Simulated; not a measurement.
# Lu2Si2Au2, PBE: a self-consistent calculation at fixed positions

Program: an electronic-structure code (development build), plane waves with its own PAW datasets. The cell matches entry 1510227 of the Crystallography Open Database, at 0.993 times its volume per atom.

## Input

Lengths are in Å, energies in eV and positions fractional. Keys for the starting density, mixing and convergence are left out.

```yaml
crystal:
  lattice:
    - [2.128431, 3.686551, 0.0]
    - [-2.128431, 3.686551, 0.0]
    - [0.0, 0.0, 7.134011]
  atoms:
    - { symbol: Lu, position: [0.0, 0.0, 0.0] }
    - { symbol: Lu, position: [0.0, 0.0, 0.5] }
    - { symbol: Si, position: [0.3333, 0.3334, 0.295] }
    - { symbol: Si, position: [0.3334, 0.3333, 0.705] }
    - { symbol: Au, position: [0.6667, 0.6666, 0.222] }
    - { symbol: Au, position: [0.6666, 0.6667, 0.778] }
kpoints:
  mp_grid: { grid: [5, 5, 3], shift: [0.0, 0.0, 0.5] }
magnetization:
  spin_polarized: false
scf:
  occupations: { method: fermi_dirac }
  lower_state_search: "off"
hamiltonian:
  pseudopotentials: { kind: paw }
  xc: pbe
basis:
  ecutwfc: 420
```

## Result

- Free energy: -57039.6408 eV per cell, -9506.6068 eV per atom (its zero depends on the PAW datasets)
- Energy extrapolated to zero smearing: -57039.6212 eV per cell
- Valence electrons: 96
- k-points at the start of the run: 24
- Spin: not polarised

Electrons near each atom are the smooth valence density's integral over a sphere (radii in Å: Lu 1.40, Si 1.40, Au 1.40). The spheres may overlap, only waves up to 11 Å⁻¹ are summed, and the values aren't ionic charges.

| Atom | Electrons |
|---|---|
| Lu 1 | 22.91 |
| Lu 2 | 23.00 |
| Si 3 | 3.55 |
| Si 4 | 3.55 |
| Au 5 | 18.13 |
| Au 6 | 18.13 |

Long-wave Fourier components of the smooth valence density, as the integral over the cell of the density times exp(-iG·r), in electrons:

| h k l | d, Å | Re | Im |
|---|---|---|---|
| 0 0 1 | 7.134 | 4.25 | 0.00 |
| 1 1 0 | 3.687 | 22.8 | -20.7 |
| 0 1 0 | 3.687 | 22.8 | 20.7 |
| 1 0 0 | 3.687 | 22.8 | 20.7 |
| 0 0 2 | 3.567 | 9.87 | 0.00 |
| 1 1 1 | 3.275 | -1.82 | -4.51 |
| 1 1 -1 | 3.275 | -1.82 | -4.51 |
| 0 1 1 | 3.275 | -1.83 | 4.52 |
| 0 1 -1 | 3.275 | -1.82 | 4.50 |
| 1 0 1 | 3.275 | -1.82 | 4.50 |
| 1 0 -1 | 3.275 | -1.83 | 4.52 |
| 1 1 2 | 2.563 | 40.8 | 15.3 |
| 1 1 -2 | 2.563 | 40.8 | 15.3 |
| 0 1 2 | 2.563 | 40.8 | -15.3 |

This state isn't known to be the ground state.
